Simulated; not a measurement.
# O4Ag4K4, a composed functional: a self-consistent calculation at fixed positions

Program: an electronic-structure code (development build), plane waves with its own PAW datasets. The cell is strained, with displaced atoms. It was generated, and needn't be a real material.

## Input

Lengths are in Å, energies in eV and positions fractional. Keys for the starting density, mixing and convergence are left out.

```yaml
crystal:
  lattice:
    - [0.070388, -0.007715, 5.57438]
    - [5.088009, -5.011765, 2.858136]
    - [4.965164, 4.959308, -2.73026]
  atoms:
    - { symbol: O, position: [0.246652, 0.200683, 0.206388] }
    - { symbol: O, position: [0.549855, 0.209021, 0.789751] }
    - { symbol: O, position: [0.243749, 0.790934, 0.797843] }
    - { symbol: O, position: [0.962036, 0.797014, 0.206426] }
    - { symbol: Ag, position: [0.397398, 0.205178, 0.501462] }
    - { symbol: Ag, position: [0.400938, 0.502273, 0.79157] }
    - { symbol: Ag, position: [0.096776, 0.796722, 0.495354] }
    - { symbol: Ag, position: [0.102367, 0.501469, 0.201195] }
    - { symbol: K, position: [0.748351, 0.174059, 0.179122] }
    - { symbol: K, position: [0.086449, 0.176293, 0.826355] }
    - { symbol: K, position: [0.742123, 0.821564, 0.82473] }
    - { symbol: K, position: [0.438124, 0.814086, 0.177161] }
kpoints:
  mp_grid: { grid: [4, 3, 3], shift: [0.5, 0.5, 0.5] }
magnetization:
  spin_polarized: false
scf:
  occupations: { method: fermi_dirac, width: 0.0885 }
  lower_state_search: "off"
hamiltonian:
  pseudopotentials: { kind: paw }
  xc:
    exchange: { pbe: { weight: 1.0, kappa: 1.001, mu: 0.2306 } }
    correlation: pbe
basis:
  ecutwfc: 420
```

## Result

- Free energy: -38855.2136 eV per cell, -3237.9345 eV per atom (its zero depends on the PAW datasets)
- Energy extrapolated to zero smearing: -38855.2136 eV per cell
- Valence electrons: 136
- k-points at the start of the run: 18
- Spin: not polarised

Electrons near each atom are the smooth valence density's integral over a sphere (radii in Å: O 0.95, Ag 1.40, K 1.40). The spheres may overlap, only waves up to 11 Å⁻¹ are summed, and the values aren't ionic charges.

| Atom | Electrons |
|---|---|
| O 1 | 5.56 |
| O 2 | 5.59 |
| O 3 | 5.57 |
| O 4 | 5.59 |
| Ag 5 | 18.20 |
| Ag 6 | 18.17 |
| Ag 7 | 18.16 |
| Ag 8 | 18.09 |
| K 9 | 7.87 |
| K 10 | 7.87 |
| K 11 | 7.87 |
| K 12 | 7.87 |

Long-wave Fourier components of the smooth valence density, as the integral over the cell of the density times exp(-iG·r), in electrons:

| h k l | d, Å | Re | Im |
|---|---|---|---|
| 0 1 0 | 7.113 | -4.94 | 0.66 |
| 0 0 1 | 7.039 | -4.76 | -0.29 |
| 0 1 1 | 5.025 | -10.5 | -0.09 |
| 0 1 -1 | 4.981 | -11.9 | 1.22 |
| 1 1 0 | 4.927 | 0.08 | 38.9 |
| 1 1 -1 | 4.869 | -0.83 | -39.0 |
| 1 0 0 | 4.858 | -0.28 | -38.3 |
| 1 0 -1 | 4.822 | 0.01 | 39.2 |
| 0 2 0 | 3.556 | -26.8 | -1.15 |
| 1 2 0 | 3.545 | -0.88 | 9.15 |
| 1 1 1 | 3.523 | 0.05 | 7.04 |
| 0 0 2 | 3.519 | -26.3 | -0.18 |
| 1 2 -1 | 3.516 | 0.10 | -7.78 |
| 1 0 1 | 3.490 | 0.22 | -9.78 |

This state isn't known to be the ground state.
